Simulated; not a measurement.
# Tl2Br2, r2SCAN: a self-consistent calculation at fixed positions

Program: an electronic-structure code (development build), plane waves with its own PAW datasets. The cell is a known structure type with other elements put in, then strained and with its atoms displaced. It was generated, and needn't be a real material. It carries a charge of +1 e.

## Input

Lengths are in Å, energies in eV and positions fractional. Keys for the starting density, mixing and convergence are left out.

```yaml
crystal:
  lattice:
    - [4.32972, 0.006091, -0.000791]
    - [2.156273, -6.115437, -0.007682]
    - [0.000907, -0.005923, -4.952442]
  atoms:
    - { symbol: Tl, position: [0.420404, 0.178559, 0.725962], spin: 0.25 }
    - { symbol: Tl, position: [0.603517, 0.790208, 0.30063], spin: 0.25 }
    - { symbol: Br, position: [0.037971, 0.780394, 0.778464], spin: 0.25 }
    - { symbol: Br, position: [0.818461, 0.310409, 0.275179], spin: 0.25 }
kpoints:
  mp_grid: { grid: [5, 3, 4], shift: [0.0, 0.0, 0.5] }
magnetization:
  spin_polarized: true
scf:
  occupations: { method: fermi_dirac, width: 0.0477 }
hamiltonian:
  pseudopotentials: { kind: paw }
  xc: r2scan
basis:
  ecutwfc: 500
total_charge: 1.0
```

## Result

- Free energy: -28510.5200 eV per cell, -7127.6300 eV per atom (its zero depends on the PAW datasets)
- Energy extrapolated to zero smearing: -28510.5017 eV per cell
- Valence electrons: 39
- k-points at the start of the run: 30
- Spin: collinear, with every site's spin moment under 0.01 μB

Electrons near each atom are the smooth valence density's integral over a sphere (radii in Å: Tl 1.40, Br 1.40). The spheres may overlap, only waves up to 11 Å⁻¹ are summed, and the values aren't ionic charges.

| Atom | Electrons |
|---|---|
| Tl 1 | 11.04 |
| Tl 2 | 11.05 |
| Br 3 | 5.91 |
| Br 4 | 5.90 |

Long-wave Fourier components of the smooth valence density, as the integral over the cell of the density times exp(-iG·r), in electrons:

| h k l | d, Å | Re | Im |
|---|---|---|---|
| 0 1 0 | 6.119 | 6.35 | 0.98 |
| 0 0 1 | 4.952 | -4.48 | 0.37 |
| 1 0 0 | 4.085 | -8.86 | 4.03 |
| 1 1 0 | 4.078 | -9.43 | 0.46 |
| 0 1 1 | 3.854 | 6.91 | 3.78 |
| 0 1 -1 | 3.845 | -8.64 | -4.01 |
| 1 0 -1 | 3.152 | -7.96 | -2.35 |
| 1 0 1 | 3.151 | 14.2 | -0.51 |
| 1 1 1 | 3.150 | -10.8 | 0.36 |
| 1 1 -1 | 3.146 | 15.9 | 2.89 |
| 0 2 0 | 3.059 | -15.3 | 1.06 |
| 1 -1 0 | 2.973 | 0.11 | -3.15 |
| 1 2 0 | 2.965 | -0.88 | 1.04 |
| 0 2 1 | 2.606 | 9.99 | 0.55 |

This state isn't known to be the ground state.
